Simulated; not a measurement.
# O3Cu2Sr, r2SCAN0: a self-consistent calculation at fixed positions

Program: an electronic-structure code (development build), plane waves with its own PAW datasets. The cell is strained, with displaced atoms. It was generated, and needn't be a real material.

## Input

Lengths are in Å, energies in eV and positions fractional. Keys for the starting density, mixing and convergence are left out.

```yaml
crystal:
  lattice:
    - [3.838768, -0.006984, -0.002767]
    - [1.929654, -5.716523, -0.051233]
    - [0.002458, -0.030114, -3.373923]
  atoms:
    - { symbol: O, position: [0.484669, 0.012667, 0.015153] }
    - { symbol: Cu, position: [0.32973, 0.327022, 0.015314], spin: 1.0 }
    - { symbol: Cu, position: [0.641512, 0.662234, 0.014234], spin: -1.0 }
    - { symbol: O, position: [0.180503, 0.670714, 0.905046] }
    - { symbol: O, position: [0.853412, 0.334374, 0.019158] }
    - { symbol: Sr, position: [0.971646, 0.012109, 0.496089] }
kpoints:
  mp_grid: { grid: [5, 3, 5], shift: [0, 0, 0] }
magnetization:
  spin_polarized: true
scf:
  occupations: { method: fermi_dirac }
hamiltonian:
  pseudopotentials: { kind: paw }
  xc: r2scan0
basis:
  ecutwfc: 500
```

## Result

- Free energy: -18518.5107 eV per cell, -3086.4184 eV per atom (its zero depends on the PAW datasets)
- Energy extrapolated to zero smearing: -18518.5107 eV per cell
- Valence electrons: 66
- k-points at the start of the run: 38
- Spin: collinear
- Total spin moment of the cell: about 0.0 μB

Electrons near each atom are the smooth valence density's integral over a sphere (radii in Å: O 0.95, Cu 1.40, Sr 1.40). The spheres may overlap, only waves up to 11 Å⁻¹ are summed, and the values aren't ionic charges. The spin moments are the program's own, from other spheres that don't overlap.

| Atom | Electrons | Spin moment, μB |
|---|---|---|
| O 1 | 5.82 | 0.01 |
| Cu 2 | 19.46 | 0.73 |
| Cu 3 | 19.21 | -0.73 |
| O 4 | 5.79 | -0.06 |
| O 5 | 5.84 | 0.04 |
| Sr 6 | 8.21 | 0.00 |

Long-wave Fourier components of the smooth valence density, as its integral over the cell times exp(-iG·r), in electrons:

| h k l | d, Å | Re | Im |
|---|---|---|---|
| 0 1 0 | 5.712 | -9.32 | -1.52 |
| 1 1 0 | 3.643 | -8.11 | -1.82 |
| 1 0 0 | 3.635 | -11.4 | -1.61 |
| 0 0 1 | 3.373 | 38.6 | -1.23 |
| 0 1 1 | 2.928 | -20.9 | -1.24 |
| 0 1 -1 | 2.883 | -15.0 | -0.89 |
| 0 2 0 | 2.856 | -10.1 | -2.22 |
| 1 2 0 | 2.708 | 18.5 | 5.92 |
| 1 -1 0 | 2.699 | 18.6 | 2.62 |
| 1 1 1 | 2.484 | -17.9 | -0.38 |
| 1 0 -1 | 2.478 | -20.4 | -4.43 |
| 1 0 1 | 2.467 | -16.0 | 0.15 |
| 1 1 -1 | 2.467 | -13.3 | -5.35 |
| 0 2 1 | 2.199 | -13.2 | -0.43 |

This state isn't known to be the ground state.
